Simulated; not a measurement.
# Ag2Dy2, PBE: a self-consistent calculation at fixed positions

Program: an electronic-structure code (development build), plane waves with its own PAW datasets. The cell is a known structure type with other elements put in, at an estimated volume. It was generated, and needn't be a real material.

## Input

Lengths are in Å, energies in eV and positions fractional. Keys for the starting density, mixing and convergence are left out.

```yaml
crystal:
  lattice:
    - [7.267512, 0.0, 0.0]
    - [0.0, 3.633756, 0.0]
    - [0.0, 0.0, 3.633756]
  atoms:
    - { symbol: Ag, position: [0.0, 0.0, 0.0] }
    - { symbol: Dy, position: [0.25, 0.5, 0.5], spin: 4.77, spin_axis: [0.86426, 0.01986, 0.50266] }
    - { symbol: Ag, position: [0.5, 0.0, 0.0] }
    - { symbol: Dy, position: [0.75, 0.5, 0.5], spin: 4.77, spin_axis: [-0.18991, -0.64003, -0.74451] }
kpoints:
  mp_grid: { grid: [3, 5, 5], shift: [0.0, 0.5, 0.5] }
magnetization:
  noncollinear: true
  spin_orbit: false
scf:
  occupations: { method: fermi_dirac }
hamiltonian:
  pseudopotentials: { kind: paw }
  xc: pbe
basis:
  ecutwfc: 420
```

## Result

The moments were held by a constraint that the input above leaves out: spin_locking {"lock_directions": true}.

- Free energy: -36393.0546 eV per cell, -9098.2637 eV per atom (its zero depends on the PAW datasets)
- Energy extrapolated to zero smearing: -36392.8353 eV per cell
- Valence electrons: 78
- k-points at the start of the run: 12
- Spin: spinor wavefunctions
- Total spin moment of the cell: about (3.2, -3.0, -1.1) μB

Electrons near each atom are the smooth valence density's integral over a sphere (radii in Å: Ag 1.40, Dy 1.40). The spheres may overlap, only waves up to 11 Å⁻¹ are summed, and the values aren't ionic charges. The spin moments are the program's own, under a smooth weight round each atom that overlaps its neighbours', so an atom can show some of a neighbour's spin and they needn't add up to the total.

| Atom | Electrons | Spin moment (x, y, z), μB |
|---|---|---|
| Ag 1 | 18.16 | 0.01, -0.01, 0.00 |
| Dy 2 | 17.78 | 3.85, 0.09, 2.24 |
| Ag 3 | 18.16 | 0.01, -0.01, 0.00 |
| Dy 4 | 17.78 | -0.85, -2.85, -3.32 |

Long-wave Fourier components of the smooth valence density, as its integral over the cell times exp(-iG·r), in electrons:

| h k l | d, Å | Re | Im |
|---|---|---|---|
| 0 0 1 | 3.634 | 0.17 | 0.00 |
| 0 1 0 | 3.634 | 0.17 | 0.00 |
| 2 0 0 | 3.634 | 0.17 | 0.00 |
| 0 1 1 | 2.570 | 44.5 | 0.00 |
| 0 1 -1 | 2.570 | 44.5 | 0.00 |
| 2 0 1 | 2.570 | 44.4 | 0.00 |
| 2 0 -1 | 2.570 | 44.4 | 0.00 |
| 2 1 0 | 2.570 | 44.4 | 0.00 |
| 2 -1 0 | 2.570 | 44.4 | 0.00 |
| 2 1 1 | 2.098 | -0.82 | 0.00 |
| 2 1 -1 | 2.098 | -0.82 | 0.00 |
| 2 -1 1 | 2.098 | -0.82 | 0.00 |
| 2 -1 -1 | 2.098 | -0.82 | 0.00 |
| 0 0 2 | 1.817 | 29.6 | 0.00 |

An open f shell has many self-consistent states, and a run often ends in a higher one.
